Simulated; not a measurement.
# S2TlCo2, PBE with spin-orbit coupling: a self-consistent calculation at fixed positions

Program: an electronic-structure code (development build), plane waves with its own PAW datasets. The cell is strained, with displaced atoms. It was generated, and needn't be a real material.

## Input

Lengths are in Å, energies in eV and positions fractional. Keys for the starting density, mixing and convergence are left out.

```yaml
crystal:
  lattice:
    - [0.000452, 3.825463, 2.2e-05]
    - [3.826558, 0.000452, 0.000145]
    - [1.913253, 1.91292, -6.62546]
  atoms:
    - { symbol: S, position: [0.308818, 0.30388, 0.306399] }
    - { symbol: S, position: [0.628256, 0.69344, 0.734877] }
    - { symbol: Tl, position: [0.012687, 0.036368, 0.950847] }
    - { symbol: Co, position: [0.813293, 0.220223, 0.534522], spin: 3, spin_axis: [0.26734, 0.2673, -0.92579] }
    - { symbol: Co, position: [0.229854, 0.793314, 0.486966], spin: -3, spin_axis: [0.26734, 0.2673, -0.92579] }
kpoints:
  mp_grid: { grid: [5, 5, 3], shift: [0.0, 0.0, 0.5] }
magnetization:
  noncollinear: true
  spin_orbit: true
scf:
  occupations: { method: fermi_dirac }
hamiltonian:
  pseudopotentials: { kind: paw_fr }
  xc: pbe
basis:
  ecutwfc: 420
```

## Result

- Free energy: -23536.9297 eV per cell, -4707.3859 eV per atom (its zero depends on the PAW datasets)
- Energy extrapolated to zero smearing: -23536.8525 eV per cell
- Valence electrons: 59
- k-points at the start of the run: 75
- Spin: spinor wavefunctions
- Total spin moment of the cell: about (-2.9, -0.2, -0.7) μB

Electrons near each atom are the smooth valence density's integral over a sphere (radii in Å: S 1.32, Tl 1.40, Co 1.39). The spheres may overlap, only waves up to 11 Å⁻¹ are summed, and the values aren't ionic charges. The spin moments are the program's own, under a smooth weight round each atom that overlaps its neighbours', so an atom can show some of a neighbour's spin and they needn't add up to the total.

| Atom | Electrons | Spin moment (x, y, z), μB |
|---|---|---|
| S 1 | 5.64 | -0.15, -0.01, -0.04 |
| S 2 | 5.44 | -0.12, -0.01, -0.03 |
| Tl 3 | 11.20 | -0.01, 0.00, 0.00 |
| Co 4 | 16.97 | -1.16, -0.10, -0.29 |
| Co 5 | 16.88 | -1.33, -0.12, -0.33 |

Long-wave Fourier components of the smooth valence density, as the integral over the cell of the density times exp(-iG·r), in electrons:

| h k l | d, Å | Re | Im |
|---|---|---|---|
| 0 0 1 | 6.625 | -22.8 | 5.76 |
| 0 1 0 | 3.676 | 12.1 | -2.19 |
| 0 1 1 | 3.676 | 0.26 | 1.63 |
| 1 0 0 | 3.675 | 11.8 | -2.34 |
| 1 0 1 | 3.675 | -7.56 | 3.77 |
| 0 0 2 | 3.313 | 25.9 | 2.42 |
| 0 1 -1 | 2.892 | 1.24 | -2.92 |
| 0 1 2 | 2.892 | 7.87 | 1.90 |
| 1 0 -1 | 2.892 | 7.62 | -0.83 |
| 1 0 2 | 2.892 | 22.5 | -0.42 |
| 1 1 1 | 2.706 | -12.6 | 6.01 |
| 1 -1 0 | 2.705 | -10.6 | 3.67 |
| 1 1 0 | 2.505 | 25.4 | -6.21 |
| 1 1 2 | 2.505 | 26.4 | -4.99 |

This state isn't known to be the ground state.
